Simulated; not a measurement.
# ReC5N5, r2SCAN: a self-consistent calculation at fixed positions

Program: an electronic-structure code (development build), plane waves with its own PAW datasets. The system is an isolated atom, molecule or cluster in a periodic box.

## Input

Lengths are in Å, energies in eV and positions fractional. Keys for the starting density, mixing and convergence are left out.

```yaml
crystal:
  lattice:
    - [16.114506, 0.0, 0.0]
    - [0.0, 16.823268, 0.0]
    - [0.0, 0.0, 16.502241]
  atoms:
    - { symbol: Re, position: [0.4794803, 0.50245103, 0.459492112] }
    - { symbol: C, position: [0.447216085, 0.525228336, 0.594365661] }
    - { symbol: "N", position: [0.434795967, 0.534324835, 0.655328931] }
    - { symbol: C, position: [0.397543742, 0.423660622, 0.382365182] }
    - { symbol: "N", position: [0.352964274, 0.382522719, 0.344671069] }
    - { symbol: C, position: [0.587002382, 0.558888033, 0.402041418] }
    - { symbol: "N", position: [0.647035726, 0.58720098, 0.373761674] }
    - { symbol: C, position: [0.555224485, 0.394204929, 0.49447379] }
    - { symbol: "N", position: [0.59433766, 0.338093937, 0.513607844] }
    - { symbol: C, position: [0.401436736, 0.608909301, 0.422700734] }
    - { symbol: "N", position: [0.361624705, 0.661906063, 0.406373905] }
kpoints:
  mp_grid: { grid: [1, 1, 1], shift: [0.0, 0.0, 0.0] }
magnetization:
  spin_polarized: false
scf:
  occupations: { method: fermi_dirac }
  lower_state_search: "off"
hamiltonian:
  pseudopotentials: { kind: paw }
  xc: r2scan
basis:
  ecutwfc: 500
```

## Result

- Free energy: -14047.5652 eV per cell, -1277.0514 eV per atom (its zero depends on the PAW datasets)
- Energy extrapolated to zero smearing: -14047.4264 eV per cell
- Valence electrons: 60
- k-points at the start of the run: 1
- Spin: not polarised

Electrons near each atom are the smooth valence density's integral over a sphere (radii in Å: Re 1.40, C 1.06, N 1.02). The spheres may overlap, only waves up to 11 Å⁻¹ are summed, and the values aren't ionic charges.

| Atom | Electrons |
|---|---|
| Re 1 | 13.10 |
| C 2 | 5.04 |
| N 3 | 5.54 |
| C 4 | 4.47 |
| N 5 | 5.12 |
| C 6 | 4.51 |
| N 7 | 5.12 |
| C 8 | 4.49 |
| N 9 | 5.13 |
| C 10 | 4.68 |
| N 11 | 5.26 |

Long-wave Fourier components of the smooth valence density, as its integral over the cell times exp(-iG·r), in electrons:

| h k l | d, Å | Re | Im |
|---|---|---|---|
| 0 1 0 | 16.823 | -49.4 | 0.84 |
| 0 0 1 | 16.502 | -48.7 | -14.1 |
| 1 0 0 | 16.114 | -49.1 | -7.42 |
| 0 1 1 | 11.781 | 41.3 | 10.3 |
| 0 1 -1 | 11.781 | 38.7 | -10.6 |
| 1 1 0 | 11.637 | 43.3 | 5.88 |
| 1 -1 0 | 11.637 | 39.3 | 5.97 |
| 1 0 1 | 11.529 | 38.2 | 13.6 |
| 1 0 -1 | 11.529 | 42.9 | -4.72 |
| 1 1 1 | 9.510 | -37.5 | -8.13 |
| 1 1 -1 | 9.510 | -36.9 | -0.47 |
| 1 -1 1 | 9.510 | -29.6 | -12.8 |
| 1 -1 -1 | 9.510 | -32.0 | 6.59 |
| 0 2 0 | 8.412 | 25.8 | -2.61 |

This state isn't known to be the ground state.
